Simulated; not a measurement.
# Al2HgSe4, PBE: a self-consistent calculation at fixed positions

Program: an electronic-structure code (development build), plane waves with its own PAW datasets. The cell is strained, with displaced atoms. It was generated, and needn't be a real material.

## Input

Lengths are in Å, energies in eV and positions fractional. Keys for the starting density, mixing and convergence are left out.

```yaml
crystal:
  lattice:
    - [-0.000331, 5.596353, -0.019549]
    - [5.923173, -0.000331, -0.067229]
    - [3.024669, 2.816402, -5.434757]
  atoms:
    - { symbol: Al, position: [0.75876, 0.242498, 0.497195] }
    - { symbol: Hg, position: [0.016682, 0.023071, 0.961314] }
    - { symbol: Se, position: [0.391644, 0.437542, 0.725365] }
    - { symbol: Se, position: [0.545141, 0.08084, 0.286441] }
    - { symbol: Se, position: [0.794695, 0.825117, 0.783907] }
    - { symbol: Se, position: [0.17886, 0.602766, 0.285641] }
    - { symbol: Al, position: [0.508385, 0.49208, 0.010636] }
kpoints:
  mp_grid: { grid: [4, 4, 4], shift: [0.0, 0.5, 0.5] }
magnetization:
  spin_polarized: false
scf:
  occupations: { method: fermi_dirac }
  lower_state_search: "off"
hamiltonian:
  pseudopotentials: { kind: paw }
  xc: pbe
basis:
  ecutwfc: 420
```

## Result

- Free energy: -36767.6105 eV per cell, -5252.5158 eV per atom (its zero depends on the PAW datasets)
- Energy extrapolated to zero smearing: -36767.6105 eV per cell
- Valence electrons: 90
- k-points at the start of the run: 32
- Spin: not polarised

Electrons near each atom are the smooth valence density's integral over a sphere (radii in Å: Al 1.40, Hg 1.40, Se 1.40). The spheres may overlap, only waves up to 11 Å⁻¹ are summed, and the values aren't ionic charges.

| Atom | Electrons |
|---|---|
| Al 1 | 1.89 |
| Hg 2 | 18.54 |
| Se 3 | 15.03 |
| Se 4 | 14.99 |
| Se 5 | 15.35 |
| Se 6 | 15.02 |
| Al 7 | 2.82 |

Long-wave Fourier components of the smooth valence density, as its integral over the cell times exp(-iG·r), in electrons:

| h k l | d, Å | Re | Im |
|---|---|---|---|
| 0 0 1 | 5.390 | 11.0 | 4.17 |
| 0 1 1 | 5.242 | 12.7 | -1.12 |
| 0 1 0 | 5.141 | 9.52 | 4.59 |
| 1 0 1 | 4.981 | 6.18 | 7.19 |
| 1 0 0 | 4.953 | 0.88 | -4.17 |
| 1 -1 0 | 4.068 | 16.2 | 9.67 |
| 1 1 1 | 4.067 | 15.3 | -1.77 |
| 1 1 2 | 3.280 | 13.3 | -39.2 |
| 1 -1 -1 | 3.264 | 22.4 | -46.1 |
| 1 -1 1 | 3.230 | 16.7 | 45.5 |
| 1 1 0 | 3.214 | 5.28 | 33.9 |
| 0 1 2 | 3.104 | 10.2 | 3.43 |
| 0 1 -1 | 3.041 | 17.8 | 3.94 |
| 1 0 2 | 3.033 | 18.1 | 9.47 |

This state isn't known to be the ground state.
